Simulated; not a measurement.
# Ba4P4Ag4, PBE: a self-consistent calculation at fixed positions

Program: an electronic-structure code (development build), plane waves with its own PAW datasets. The cell is disordered. It was generated, and needn't be a real material.

## Input

Lengths are in Å, energies in eV and positions fractional. Keys for the starting density, mixing and convergence are left out.

```yaml
crystal:
  lattice:
    - [6.635893, -0.591647, 0.582815]
    - [3.853462, 7.192042, 1.388977]
    - [-1.335722, -0.412378, 6.562863]
  atoms:
    - { symbol: Ba, position: [0.478856, 0.291272, 0.482909] }
    - { symbol: Ba, position: [0.547847, 0.704175, 0.281427] }
    - { symbol: Ba, position: [0.499248, 0.374009, 0.975323] }
    - { symbol: Ba, position: [0.905433, 0.849225, 0.598182] }
    - { symbol: P, position: [0.704083, 0.019246, 0.18907] }
    - { symbol: P, position: [0.277988, 0.125799, 0.872259] }
    - { symbol: P, position: [0.710251, 0.69559, 0.890645] }
    - { symbol: P, position: [0.077925, 0.976206, 0.170933] }
    - { symbol: Ag, position: [0.005797, 0.327645, 0.268586] }
    - { symbol: Ag, position: [0.059729, 0.687966, 0.064598] }
    - { symbol: Ag, position: [0.914568, 0.454726, 0.657813] }
    - { symbol: Ag, position: [0.364521, 0.852316, 0.678789] }
kpoints:
  mp_grid: { grid: [3, 3, 3], shift: [0.5, 0.0, 0.0] }
magnetization:
  spin_polarized: false
scf:
  occupations: { method: fermi_dirac }
  lower_state_search: "off"
hamiltonian:
  pseudopotentials: { kind: paw }
  xc: pbe
basis:
  ecutwfc: 420
```

## Result

- Free energy: -57183.0555 eV per cell, -4765.2546 eV per atom (its zero depends on the PAW datasets)
- Energy extrapolated to zero smearing: -57182.9341 eV per cell
- Valence electrons: 136
- k-points at the start of the run: 14
- Spin: not polarised

Electrons near each atom are the smooth valence density's integral over a sphere (radii in Å: Ba 1.40, P 1.39, Ag 1.40). The spheres may overlap, only waves up to 11 Å⁻¹ are summed, and the values aren't ionic charges.

| Atom | Electrons |
|---|---|
| Ba 1 | 7.42 |
| Ba 2 | 7.47 |
| Ba 3 | 7.47 |
| Ba 4 | 7.45 |
| P 5 | 4.44 |
| P 6 | 4.14 |
| P 7 | 4.55 |
| P 8 | 4.28 |
| Ag 9 | 17.93 |
| Ag 10 | 18.10 |
| Ag 11 | 18.00 |
| Ag 12 | 18.12 |

Long-wave Fourier components of the smooth valence density, as the integral over the cell of the density times exp(-iG·r), in electrons:

| h k l | d, Å | Re | Im |
|---|---|---|---|
| 0 1 0 | 7.570 | -16.6 | 11.9 |
| 0 0 1 | 6.657 | -1.27 | 1.40 |
| 1 1 0 | 6.094 | -14.4 | -16.3 |
| 1 0 0 | 6.082 | 21.5 | -3.82 |
| 0 1 1 | 5.173 | -15.8 | 13.3 |
| 0 1 -1 | 4.841 | 11.1 | 5.52 |
| 1 0 -1 | 4.798 | 2.75 | 7.65 |
| 1 1 -1 | 4.663 | -5.80 | 25.3 |
| 1 1 1 | 4.344 | 17.0 | 18.4 |
| 1 0 1 | 4.236 | 8.15 | -19.6 |
| 1 2 0 | 4.025 | 6.69 | 12.7 |
| 1 -1 0 | 4.015 | -27.2 | -7.53 |
| 0 2 0 | 3.785 | -17.2 | 28.5 |
| 1 -1 -1 | 3.632 | -11.7 | 2.45 |

This state isn't known to be the ground state.
